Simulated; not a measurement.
# H2Rh6, r2SCAN: a self-consistent calculation at fixed positions

Program: an electronic-structure code (development build), plane waves with its own PAW datasets. The cell is a slab in vacuum. It was generated, and needn't be a real material.

## Input

Lengths are in Å, energies in eV and positions fractional. Keys for the starting density, mixing and convergence are left out.

```yaml
crystal:
  lattice:
    - [5.192934, 0.0, 0.0]
    - [-2.599074, 4.49888, 0.0]
    - [0.0, 0.0, 11.802985]
  atoms:
    - { symbol: H, position: [0.32101, 0.659066, 0.266551] }
    - { symbol: H, position: [0.693179, 0.371404, 0.092642] }
    - { symbol: Rh, position: [0.846091, 0.674315, 0.262779] }
    - { symbol: Rh, position: [0.164896, 0.83625, 0.086065] }
    - { symbol: Rh, position: [0.337784, 0.166581, 0.263142] }
    - { symbol: Rh, position: [0.158678, 0.318199, 0.089408] }
    - { symbol: Rh, position: [0.852225, 0.159383, 0.268825] }
    - { symbol: Rh, position: [0.663147, 0.83433, 0.078055] }
kpoints:
  mp_grid: { grid: [4, 4, 1], shift: [0.0, 0.0, 0.0] }
magnetization:
  spin_polarized: false
scf:
  occupations: { method: cold, width: 0.0432 }
  lower_state_search: "off"
hamiltonian:
  pseudopotentials: { kind: paw }
  xc: r2scan
basis:
  ecutwfc: 500
```

## Result

- Free energy: -38512.8293 eV per cell, -4814.1037 eV per atom (its zero depends on the PAW datasets)
- Energy extrapolated to zero smearing: -38512.8284 eV per cell
- Valence electrons: 104
- k-points at the start of the run: 10
- Spin: not polarised

Electrons near each atom are the smooth valence density's integral over a sphere (radii in Å: H 0.66, Rh 1.40). The spheres may overlap, only waves up to 11 Å⁻¹ are summed, and the values aren't ionic charges.

| Atom | Electrons |
|---|---|
| H 1 | 0.44 |
| H 2 | 0.44 |
| Rh 3 | 16.22 |
| Rh 4 | 16.25 |
| Rh 5 | 16.25 |
| Rh 6 | 16.26 |
| Rh 7 | 16.22 |
| Rh 8 | 16.16 |

Long-wave Fourier components of the smooth valence density, as its integral over the cell times exp(-iG·r), in electrons:

| h k l | d, Å | Re | Im |
|---|---|---|---|
| 0 0 1 | 11.803 | 38.6 | -75.5 |
| 0 0 2 | 5.902 | -22.7 | -31.4 |
| 0 1 0 | 4.499 | 15.3 | -0.02 |
| 1 -1 0 | 4.499 | 14.8 | 0.19 |
| 1 0 0 | 4.497 | 15.5 | -0.97 |
| 0 1 1 | 4.204 | 0.26 | -0.40 |
| 0 1 -1 | 4.204 | 11.4 | 21.0 |
| 1 -1 1 | 4.204 | 0.34 | -1.42 |
| 1 -1 -1 | 4.204 | 10.7 | 20.3 |
| 1 0 1 | 4.202 | 8.01 | -21.7 |
| 1 0 -1 | 4.202 | 1.30 | 2.47 |
| 0 0 3 | 3.934 | 9.60 | -1.38 |
| 0 1 2 | 3.578 | 7.18 | 10.7 |
| 0 1 -2 | 3.578 | -12.2 | 18.9 |

This state isn't known to be the ground state.
